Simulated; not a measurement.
# W2Co2B2, r2SCAN with spin-orbit coupling: a self-consistent calculation at fixed positions

Program: an electronic-structure code (development build), plane waves with its own PAW datasets. The cell is a known structure type with other elements put in, at an estimated volume. It was generated, and needn't be a real material.

## Input

Lengths are in Å, energies in eV and positions fractional. Keys for the starting density, mixing and convergence are left out.

```yaml
crystal:
  lattice:
    - [3.097598, 0.0, 0.0]
    - [1.548799, -6.727087, 0.0]
    - [0.0, 0.0, -3.001233]
  atoms:
    - { symbol: W, position: [0.91002, 0.17996, 0.75], spin: 1, spin_axis: [0.0, 0.0, -1.0] }
    - { symbol: W, position: [0.08998, 0.82004, 0.25], spin: 1, spin_axis: [0.0, 0.0, -1.0] }
    - { symbol: Co, position: [0.30058, 0.39884, 0.25], spin: 3, spin_axis: [0.0, 0.0, -1.0] }
    - { symbol: Co, position: [0.69942, 0.60116, 0.75], spin: 3, spin_axis: [0.0, 0.0, -1.0] }
    - { symbol: B, position: [0.4645, 0.071, 0.25] }
    - { symbol: B, position: [0.5355, 0.929, 0.75] }
kpoints:
  mp_grid: { grid: [6, 3, 6], shift: [0.5, 0.0, 0.0] }
magnetization:
  noncollinear: true
  spin_orbit: true
scf:
  occupations: { method: fermi_dirac }
hamiltonian:
  pseudopotentials: { kind: paw_fr }
  xc: r2scan
basis:
  ecutwfc: 500
```

## Result

- Free energy: -31320.6681 eV per cell, -5220.1113 eV per atom (its zero depends on the PAW datasets)
- Energy extrapolated to zero smearing: -31320.6204 eV per cell
- Valence electrons: 68
- k-points at the start of the run: 36
- Spin: spinor wavefunctions
- Total spin moment of the cell: about (0.0, 0.0, -2.7) μB

Electrons near each atom are the smooth valence density's integral over a sphere (radii in Å: W 1.40, Co 1.39, B 1.15). The spheres may overlap, only waves up to 11 Å⁻¹ are summed, and the values aren't ionic charges. The spin moments are the program's own, under a smooth weight round each atom that overlaps its neighbours', so an atom can show some of a neighbour's spin and they needn't add up to the total.

| Atom | Electrons | Spin moment (x, y, z), μB |
|---|---|---|
| W 1 | 12.94 | 0.00, 0.00, 0.00 |
| W 2 | 12.94 | 0.00, 0.00, 0.00 |
| Co 3 | 17.02 | 0.00, 0.00, -1.34 |
| Co 4 | 17.02 | 0.00, 0.00, -1.34 |
| B 5 | 3.63 | 0.00, 0.00, -0.01 |
| B 6 | 3.63 | 0.00, 0.00, -0.01 |

Long-wave Fourier components of the smooth valence density, as the integral over the cell of the density times exp(-iG·r), in electrons:

| h k l | d, Å | Re | Im |
|---|---|---|---|
| 0 1 0 | 6.727 | -10.6 | 0.00 |
| 0 2 0 | 3.364 | -0.63 | 0.00 |
| 1 0 0 | 3.019 | 1.85 | 0.00 |
| 1 1 0 | 3.019 | 1.85 | 0.00 |
| 0 1 1 | 2.741 | -3.46 | 0.00 |
| 0 1 -1 | 2.741 | 3.46 | 0.00 |
| 1 2 0 | 2.549 | 15.6 | 0.00 |
| 1 -1 0 | 2.549 | 15.6 | 0.00 |
| 0 3 0 | 2.242 | -2.06 | 0.00 |
| 0 2 1 | 2.239 | 26.2 | 0.00 |
| 0 2 -1 | 2.239 | -26.2 | 0.00 |
| 1 0 1 | 2.128 | -24.1 | 0.00 |
| 1 0 -1 | 2.128 | 24.1 | 0.00 |
| 1 1 1 | 2.128 | 24.1 | 0.00 |

This state isn't known to be the ground state.
